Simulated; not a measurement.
# Li2Mn2O4, r2SCAN +U with spin-orbit coupling: a self-consistent calculation at fixed positions

Program: an electronic-structure code (development build), plane waves with its own PAW datasets. The cell is strained, with displaced atoms. It was generated, and needn't be a real material.

## Input

Lengths are in Å, energies in eV and positions fractional. Keys for the starting density, mixing and convergence are left out.

```yaml
crystal:
  lattice:
    - [4.549819, -0.001413, 0.002348]
    - [-0.000866, 2.787593, 0.011203]
    - [0.00295, 0.022954, 5.739649]
  atoms:
    - { symbol: Li, position: [0.245163, 0.273738, 0.010559] }
    - { symbol: Li, position: [0.762553, 0.845406, 0.896928] }
    - { symbol: Mn, position: [0.25829, 0.312118, 0.630137], spin: 4.5, spin_axis: [0.00051, 0.004, 0.99999] }
    - { symbol: Mn, position: [0.786525, 0.762055, 0.390882], spin: -4.5, spin_axis: [0.00051, 0.004, 0.99999] }
    - { symbol: O, position: [0.763917, 0.211939, 0.16827] }
    - { symbol: O, position: [0.246314, 0.726949, 0.856508] }
    - { symbol: O, position: [0.774592, 0.301495, 0.623922] }
    - { symbol: O, position: [0.253564, 0.726314, 0.38349] }
kpoints:
  mp_grid: { grid: [4, 6, 3], shift: [0.5, 0.0, 0.0] }
magnetization:
  noncollinear: true
  spin_orbit: true
scf:
  occupations: { method: fermi_dirac }
hamiltonian:
  pseudopotentials: { kind: paw_fr }
  xc: r2scan
  hubbard:
    projectors: all-electron-ortho-atomic
    sites: [{ species: Mn, l: d, u_eff: 4.5 }]
basis:
  ecutwfc: 500
```

## Result

- Free energy: -10491.2117 eV per cell, -1311.4015 eV per atom (its zero depends on the PAW datasets)
- Energy extrapolated to zero smearing: -10491.2116 eV per cell
- Valence electrons: 60
- k-points at the start of the run: 72
- Spin: spinor wavefunctions
- Total spin moment of the cell: about (0.0, 0.0, 0.0) μB

Electrons near each atom are the smooth valence density's integral over a sphere (radii in Å: Li 1.40, Mn 1.40, O 0.95). The spheres may overlap, only waves up to 11 Å⁻¹ are summed, and the values aren't ionic charges. The spin moments are the program's own, under a smooth weight round each atom that overlaps its neighbours', so an atom can show some of a neighbour's spin and they needn't add up to the total.

| Atom | Electrons | Spin moment (x, y, z), μB |
|---|---|---|
| Li 1 | 5.14 | 0.00, 0.00, 0.06 |
| Li 2 | 3.47 | 0.00, 0.00, 0.01 |
| Mn 3 | 15.39 | 0.00, 0.01, 3.60 |
| Mn 4 | 15.34 | 0.00, -0.01, -3.59 |
| O 5 | 5.80 | 0.00, 0.00, -0.41 |
| O 6 | 5.93 | 0.00, 0.00, 0.45 |
| O 7 | 5.83 | 0.00, 0.00, -0.16 |
| O 8 | 5.75 | 0.00, 0.00, 0.07 |

Eigenvalues of the Hubbard occupation matrices (spin and orbital together):

- Mn 3 3d: 0.06 0.07 0.10 0.12 0.24 0.51 0.99 1.00 1.00 1.00
- Mn 4 3d: 0.05 0.08 0.09 0.12 0.25 0.47 0.99 0.99 1.00 1.00

Long-wave Fourier components of the smooth valence density, as the integral over the cell of the density times exp(-iG·r), in electrons:

| h k l | d, Å | Re | Im |
|---|---|---|---|
| 0 0 1 | 5.739 | -16.6 | 2.25 |
| 1 0 0 | 4.550 | 3.73 | -0.39 |
| 1 0 1 | 3.567 | 13.6 | -3.27 |
| 1 0 -1 | 3.564 | -16.7 | -0.08 |
| 0 0 2 | 2.870 | 0.86 | 1.81 |
| 0 1 0 | 2.788 | -3.88 | 0.63 |
| 0 1 1 | 2.515 | 13.5 | -5.68 |
| 0 1 -1 | 2.500 | -5.89 | 2.66 |
| 1 0 2 | 2.428 | -4.14 | 1.30 |
| 1 0 -2 | 2.426 | 4.81 | -2.08 |
| 1 -1 0 | 2.378 | 5.20 | 4.42 |
| 1 1 0 | 2.376 | -4.62 | 7.61 |
| 2 0 0 | 2.275 | -33.3 | 6.48 |
| 1 -1 -1 | 2.201 | -5.93 | -0.41 |

This state isn't known to be the ground state.
